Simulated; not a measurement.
# Nb2N2, PBE +U: a self-consistent calculation at fixed positions

Program: an electronic-structure code (development build), plane waves with its own PAW datasets. The cell is a known structure type with other elements put in, at an estimated volume. It was generated, and needn't be a real material.

## Input

Lengths are in Å, energies in eV and positions fractional. Keys for the starting density, mixing and convergence are left out.

```yaml
crystal:
  lattice:
    - [2.41192433, 2.41192433, 0.0]
    - [-2.41192433, 2.41192433, 0.0]
    - [0.0, 0.0, 4.82384866]
  atoms:
    - { symbol: Nb, position: [0.0, 0.0, 0.0], spin: 2.0 }
    - { symbol: Nb, position: [0.5, 0.5, 0.5], spin: 2.0 }
    - { symbol: "N", position: [0.5, 0.0, 0.25] }
    - { symbol: "N", position: [0.0, 0.5, 0.75] }
kpoints:
  mp_grid: { grid: [5, 5, 4], shift: [0.0, 0.0, 0.0] }
magnetization:
  spin_polarized: true
scf:
  occupations: { method: fermi_dirac }
hamiltonian:
  pseudopotentials: { kind: paw }
  xc: pbe
  hubbard:
    projectors: all-electron-ortho-atomic
    sites: [{ species: Nb, l: d, u_eff: 3.02 }]
basis:
  ecutwfc: 420
```

## Result

- Free energy: -9868.4773 eV per cell, -2467.1193 eV per atom (its zero depends on the PAW datasets)
- Energy extrapolated to zero smearing: -9868.4481 eV per cell
- Valence electrons: 36
- k-points at the start of the run: 51 (the crystal's symmetry wasn't imposed)
- Spin: collinear
- Total spin moment of the cell: about 0.7 μB

Electrons near each atom are the smooth valence density's integral over a sphere (radii in Å: Nb 1.40, N 1.02). The spheres may overlap, only waves up to 11 Å⁻¹ are summed, and the values aren't ionic charges. The spin moments are the program's own, from other spheres that don't overlap.

| Atom | Electrons | Spin moment, μB |
|---|---|---|
| Nb 1 | 11.57 | -0.02 |
| Nb 2 | 11.61 | 0.43 |
| N 3 | 5.06 | -0.02 |
| N 4 | 5.06 | -0.02 |

Long-wave Fourier components of the smooth valence density, as its integral over the cell times exp(-iG·r), in electrons:

| h k l | d, Å | Re | Im |
|---|---|---|---|
| 0 0 1 | 4.824 | -0.06 | 0.00 |
| 0 1 1 | 2.785 | 12.4 | -6.42 |
| 0 1 -1 | 2.785 | 12.4 | 6.42 |
| 1 0 1 | 2.785 | 12.4 | 6.42 |
| 1 0 -1 | 2.785 | 12.4 | -6.42 |
| 0 0 2 | 2.412 | 4.67 | 0.00 |
| 1 1 0 | 2.412 | 4.58 | 0.00 |
| 1 -1 0 | 2.412 | 4.58 | 0.00 |
| 1 1 1 | 2.157 | -0.02 | 0.00 |
| 1 1 -1 | 2.157 | -0.02 | 0.00 |
| 1 -1 1 | 2.157 | -0.02 | 0.00 |
| 1 -1 -1 | 2.157 | -0.02 | 0.00 |
| 0 1 2 | 1.969 | -0.06 | 0.00 |
| 0 1 -2 | 1.969 | -0.06 | 0.00 |

This state isn't known to be the ground state.
